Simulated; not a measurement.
# CsHgCl3, r2SCAN: a self-consistent calculation at fixed positions

Program: an electronic-structure code (development build), plane waves with its own PAW datasets. The cell matches entry 1010121 of the Crystallography Open Database, at 1.001 times its volume per atom.

## Input

Lengths are in Å, energies in eV and positions fractional. Keys for the starting density, mixing and convergence are left out.

```yaml
crystal:
  lattice:
    - [5.441935, 0.0, 0.0]
    - [0.0, 5.441935, 0.0]
    - [0.0, 0.0, 5.441935]
  atoms:
    - { symbol: Cs, position: [0.0, 0.0, 0.0] }
    - { symbol: Hg, position: [0.5, 0.5, 0.5] }
    - { symbol: Cl, position: [0.0, 0.5, 0.5] }
    - { symbol: Cl, position: [0.5, 0.0, 0.5] }
    - { symbol: Cl, position: [0.5, 0.5, 0.0] }
kpoints:
  mp_grid: { grid: [4, 4, 4], shift: [0.5, 0.5, 0.5] }
magnetization:
  spin_polarized: false
scf:
  occupations: { method: fermi_dirac, width: 0.0161 }
  lower_state_search: "off"
hamiltonian:
  pseudopotentials: { kind: paw }
  xc: r2scan
basis:
  ecutwfc: 500
```

## Result

- Free energy: -22771.3639 eV per cell, -4554.2728 eV per atom (its zero depends on the PAW datasets)
- Energy extrapolated to zero smearing: -22771.3639 eV per cell
- Valence electrons: 50
- k-points at the start of the run: 4
- Spin: not polarised

Electrons near each atom are the smooth valence density's integral over a sphere (radii in Å: Cs 1.40, Hg 1.40, Cl 1.28). The spheres may overlap, only waves up to 11 Å⁻¹ are summed, and the values aren't ionic charges.

| Atom | Electrons |
|---|---|
| Cs 1 | 6.67 |
| Hg 2 | 18.33 |
| Cl 3 | 6.18 |
| Cl 4 | 6.18 |
| Cl 5 | 6.18 |

Long-wave Fourier components of the smooth valence density, as its integral over the cell times exp(-iG·r), in electrons:

| h k l | d, Å | Re | Im |
|---|---|---|---|
| 0 0 1 | 5.442 | -16.5 | 0.00 |
| 0 1 0 | 5.442 | -16.5 | 0.00 |
| 1 0 0 | 5.442 | -16.5 | 0.00 |
| 0 1 1 | 3.848 | 14.4 | 0.00 |
| 0 1 -1 | 3.848 | 14.4 | 0.00 |
| 1 0 1 | 3.848 | 14.4 | 0.00 |
| 1 0 -1 | 3.848 | 14.4 | 0.00 |
| 1 1 0 | 3.848 | 14.4 | 0.00 |
| 1 -1 0 | 3.848 | 14.4 | 0.00 |
| 1 1 1 | 3.142 | 1.57 | 0.00 |
| 1 1 -1 | 3.142 | 1.57 | 0.00 |
| 1 -1 1 | 3.142 | 1.57 | 0.00 |
| 1 -1 -1 | 3.142 | 1.57 | 0.00 |
| 0 0 2 | 2.721 | 22.8 | 0.00 |

This state isn't known to be the ground state.
